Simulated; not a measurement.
# In4Li2Ru2, PBE: a self-consistent calculation at fixed positions

Program: an electronic-structure code (development build), plane waves with its own PAW datasets. The cell is strained, with displaced atoms. It was generated, and needn't be a real material.

## Input

Lengths are in Å, energies in eV and positions fractional. Keys for the starting density, mixing and convergence are left out.

```yaml
crystal:
  lattice:
    - [-3.198069, 0.091636, 3.327028]
    - [3.159392, -0.065387, 3.288352]
    - [-0.157022, 6.439646, 0.026249]
  atoms:
    - { symbol: In, position: [0.982213, 0.506927, 0.226475] }
    - { symbol: In, position: [0.49425, 0.988309, 0.733975] }
    - { symbol: In, position: [0.02004, 0.48753, 0.740707] }
    - { symbol: In, position: [0.507886, 0.982563, 0.25481] }
    - { symbol: Li, position: [0.994476, 0.984958, 0.992232] }
    - { symbol: Li, position: [0.498139, 0.476491, 0.512467] }
    - { symbol: Ru, position: [0.97125, 0.999168, 0.487173] }
    - { symbol: Ru, position: [0.484411, 0.517806, 0.007821] }
kpoints:
  mp_grid: { grid: [4, 4, 3], shift: [0.0, 0.0, 0.0] }
magnetization:
  spin_polarized: false
scf:
  occupations: { method: fermi_dirac }
  lower_state_search: "off"
hamiltonian:
  pseudopotentials: { kind: paw }
  xc: pbe
basis:
  ecutwfc: 420
```

## Result

- Free energy: -34558.7405 eV per cell, -4319.8426 eV per atom (its zero depends on the PAW datasets)
- Energy extrapolated to zero smearing: -34558.6611 eV per cell
- Valence electrons: 90
- k-points at the start of the run: 26
- Spin: not polarised

Electrons near each atom are the smooth valence density's integral over a sphere (radii in Å: In 1.40, Li 1.40, Ru 1.40). The spheres may overlap, only waves up to 11 Å⁻¹ are summed, and the values aren't ionic charges.

| Atom | Electrons |
|---|---|
| In 1 | 11.64 |
| In 2 | 11.60 |
| In 3 | 11.59 |
| In 4 | 11.66 |
| Li 5 | 2.92 |
| Li 6 | 2.96 |
| Ru 7 | 15.18 |
| Ru 8 | 15.17 |

Long-wave Fourier components of the smooth valence density, as its integral over the cell times exp(-iG·r), in electrons:

| h k l | d, Å | Re | Im |
|---|---|---|---|
| 0 0 1 | 6.434 | -0.44 | -1.47 |
| 1 0 0 | 4.608 | -0.27 | 1.11 |
| 0 1 0 | 4.555 | 0.05 | 2.86 |
| 1 0 1 | 3.821 | -13.8 | -3.25 |
| 0 1 -1 | 3.771 | -22.3 | 2.29 |
| 1 0 -1 | 3.676 | -19.3 | -2.57 |
| 0 1 1 | 3.666 | -19.0 | 1.27 |
| 1 1 0 | 3.307 | -7.81 | 0.83 |
| 0 0 2 | 3.217 | -7.18 | -3.90 |
| 1 -1 0 | 3.176 | -7.48 | 5.51 |
| 1 1 1 | 2.951 | 0.11 | -2.98 |
| 1 1 -1 | 2.933 | 0.89 | -0.99 |
| 1 -1 1 | 2.905 | -1.19 | -0.86 |
| 1 -1 -1 | 2.794 | 1.68 | 1.12 |

This state isn't known to be the ground state.
